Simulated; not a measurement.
# Li10Os6, r2SCAN: a self-consistent calculation at fixed positions

Program: an electronic-structure code (development build), plane waves with its own PAW datasets. The cell is a known structure type with other elements put in, then strained and with its atoms displaced. It was generated, and needn't be a real material.

## Input

Lengths are in Å, energies in eV and positions fractional. Keys for the starting density, mixing and convergence are left out.

```yaml
crystal:
  lattice:
    - [0.016774, 6.425785, 0.025716]
    - [6.452261, 0.016774, 0.015247]
    - [3.220832, 3.198197, -5.777681]
  atoms:
    - { symbol: Li, position: [0.820162, 0.306401, 0.687893] }
    - { symbol: Li, position: [0.301003, 0.48122, 0.704491] }
    - { symbol: Li, position: [0.503248, 0.98314, 0.689783] }
    - { symbol: Li, position: [0.978375, 0.800441, 0.706422] }
    - { symbol: Li, position: [0.656757, 0.522545, 0.29654] }
    - { symbol: Li, position: [0.19131, 0.70627, 0.284913] }
    - { symbol: Li, position: [0.992975, 0.187227, 0.307238] }
    - { symbol: Li, position: [0.511092, 0.027108, 0.293674] }
    - { symbol: Li, position: [0.016527, 0.014501, 0.991801] }
    - { symbol: Li, position: [0.49385, 0.505491, 0.002088] }
    - { symbol: Os, position: [0.24827, 0.239126, 0.502838] }
    - { symbol: Os, position: [0.752152, 0.765805, 0.492956] }
    - { symbol: Os, position: [0.883837, 0.383353, 0.995251] }
    - { symbol: Os, position: [0.392184, 0.147427, 0.991208] }
    - { symbol: Os, position: [0.123958, 0.644377, 0.982807] }
    - { symbol: Os, position: [0.651407, 0.87466, 0.988958] }
kpoints:
  mp_grid: { grid: [3, 3, 3], shift: [0.0, 0.5, 0.5] }
magnetization:
  spin_polarized: false
scf:
  occupations: { method: fermi_dirac }
  lower_state_search: "off"
hamiltonian:
  pseudopotentials: { kind: paw }
  xc: r2scan
basis:
  ecutwfc: 500
```

## Result

- Free energy: -70421.1081 eV per cell, -4401.3193 eV per atom (its zero depends on the PAW datasets)
- Energy extrapolated to zero smearing: -70420.9030 eV per cell
- Valence electrons: 126
- k-points at the start of the run: 14
- Spin: not polarised

Electrons near each atom are the smooth valence density's integral over a sphere (radii in Å: Li 1.40, Os 1.40). The spheres may overlap, only waves up to 11 Å⁻¹ are summed, and the values aren't ionic charges.

| Atom | Electrons |
|---|---|
| Li 1 | 3.08 |
| Li 2 | 3.16 |
| Li 3 | 3.11 |
| Li 4 | 3.34 |
| Li 5 | 3.14 |
| Li 6 | 2.99 |
| Li 7 | 3.08 |
| Li 8 | 3.15 |
| Li 9 | 3.31 |
| Li 10 | 3.29 |
| Os 11 | 14.48 |
| Os 12 | 14.47 |
| Os 13 | 14.93 |
| Os 14 | 14.72 |
| Os 15 | 14.91 |
| Os 16 | 14.73 |

Long-wave Fourier components of the smooth valence density, as its integral over the cell times exp(-iG·r), in electrons:

| h k l | d, Å | Re | Im |
|---|---|---|---|
| 0 0 1 | 5.798 | 25.9 | 3.18 |
| 0 1 0 | 5.649 | 1.78 | 0.23 |
| 1 0 0 | 5.639 | 1.39 | 2.01 |
| 0 1 1 | 5.627 | -3.29 | 0.41 |
| 1 0 1 | 5.601 | 2.10 | 2.45 |
| 1 1 1 | 4.565 | -1.13 | 2.14 |
| 1 -1 0 | 4.541 | 2.43 | -0.70 |
| 1 1 0 | 3.602 | -36.5 | 4.74 |
| 1 -1 -1 | 3.579 | -34.3 | -0.38 |
| 1 -1 1 | 3.571 | -35.0 | -3.58 |
| 1 1 2 | 3.571 | -38.8 | 1.11 |
| 1 0 -1 | 3.324 | -0.08 | -0.03 |
| 0 1 -1 | 3.323 | -2.39 | 0.85 |
| 0 1 2 | 3.309 | -1.20 | -0.34 |

This state isn't known to be the ground state.
